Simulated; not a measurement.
# Ba2Ti2O6, PBE +U: a self-consistent calculation at fixed positions

Program: an electronic-structure code (development build), plane waves with its own PAW datasets. The cell matches entry 1542140 of the Crystallography Open Database, at 0.964 times its volume per atom.

## Input

Lengths are in Å, energies in eV and positions fractional. Keys for the starting density, mixing and convergence are left out.

```yaml
crystal:
  lattice:
    - [3.94771428, 0.0, 3.94771428]
    - [0.0, 3.94771428, 0.0]
    - [3.94771428, 0.0, -3.94771428]
  atoms:
    - { symbol: Ba, position: [0.0, 0.0, 0.0] }
    - { symbol: Ba, position: [0.5, 0.0, 0.5] }
    - { symbol: Ti, position: [0.0, 0.5, 0.5] }
    - { symbol: Ti, position: [0.5, 0.5, 0.0] }
    - { symbol: O, position: [0.25, 0.5, 0.75] }
    - { symbol: O, position: [0.75, 0.5, 0.25] }
    - { symbol: O, position: [0.0, 0.0, 0.5] }
    - { symbol: O, position: [0.5, 0.0, 0.0] }
    - { symbol: O, position: [0.25, 0.5, 0.25] }
    - { symbol: O, position: [0.75, 0.5, 0.75] }
kpoints:
  mp_grid: { grid: [3, 5, 3], shift: [0.5, 0.0, 0.5] }
magnetization:
  spin_polarized: false
scf:
  occupations: { method: fermi_dirac, width: 0.019 }
hamiltonian:
  pseudopotentials: { kind: paw }
  xc: pbe
  hubbard:
    projectors: all-electron-ortho-atomic
    sites: [{ species: Ti, l: d, u_eff: 3.24 }]
basis:
  ecutwfc: 420
```

## Result

- Free energy: -20313.2469 eV per cell, -2031.3247 eV per atom (its zero depends on the PAW datasets)
- Energy extrapolated to zero smearing: -20313.2469 eV per cell
- Valence electrons: 80
- k-points at the start of the run: 9
- Spin: not polarised

Electrons near each atom are the smooth valence density's integral over a sphere (radii in Å: Ba 1.40, Ti 1.40, O 0.95). The spheres may overlap, only waves up to 11 Å⁻¹ are summed, and the values aren't ionic charges.

| Atom | Electrons |
|---|---|
| Ba 1 | 7.49 |
| Ba 2 | 7.49 |
| Ti 3 | 11.83 |
| Ti 4 | 11.83 |
| O 5 | 5.75 |
| O 6 | 5.75 |
| O 7 | 5.75 |
| O 8 | 5.75 |
| O 9 | 5.75 |
| O 10 | 5.75 |

Eigenvalues of the Hubbard occupation matrices (for one spin):

- Ti 3 3d: 0.18 0.18 0.18 0.29 0.29
- Ti 4 3d: 0.18 0.18 0.18 0.29 0.29

Long-wave Fourier components of the smooth valence density, as its integral over the cell times exp(-iG·r), in electrons:

| h k l | d, Å | Re | Im |
|---|---|---|---|
| 0 1 0 | 3.948 | -16.9 | 0.00 |
| 1 0 1 | 3.948 | -16.9 | 0.00 |
| 1 0 -1 | 3.948 | -16.9 | 0.00 |
| 0 0 2 | 2.792 | 10.7 | 0.00 |
| 1 1 1 | 2.792 | 10.7 | 0.00 |
| 1 1 -1 | 2.792 | 10.7 | 0.00 |
| 1 -1 1 | 2.792 | 10.7 | 0.00 |
| 1 -1 -1 | 2.792 | 10.7 | 0.00 |
| 2 0 0 | 2.792 | 10.7 | 0.00 |
| 0 1 2 | 2.279 | 13.9 | 0.00 |
| 0 1 -2 | 2.279 | 13.9 | 0.00 |
| 2 1 0 | 2.279 | 13.9 | 0.00 |
| 2 -1 0 | 2.279 | 13.9 | 0.00 |
| 0 2 0 | 1.974 | 29.1 | 0.00 |

This state isn't known to be the ground state.
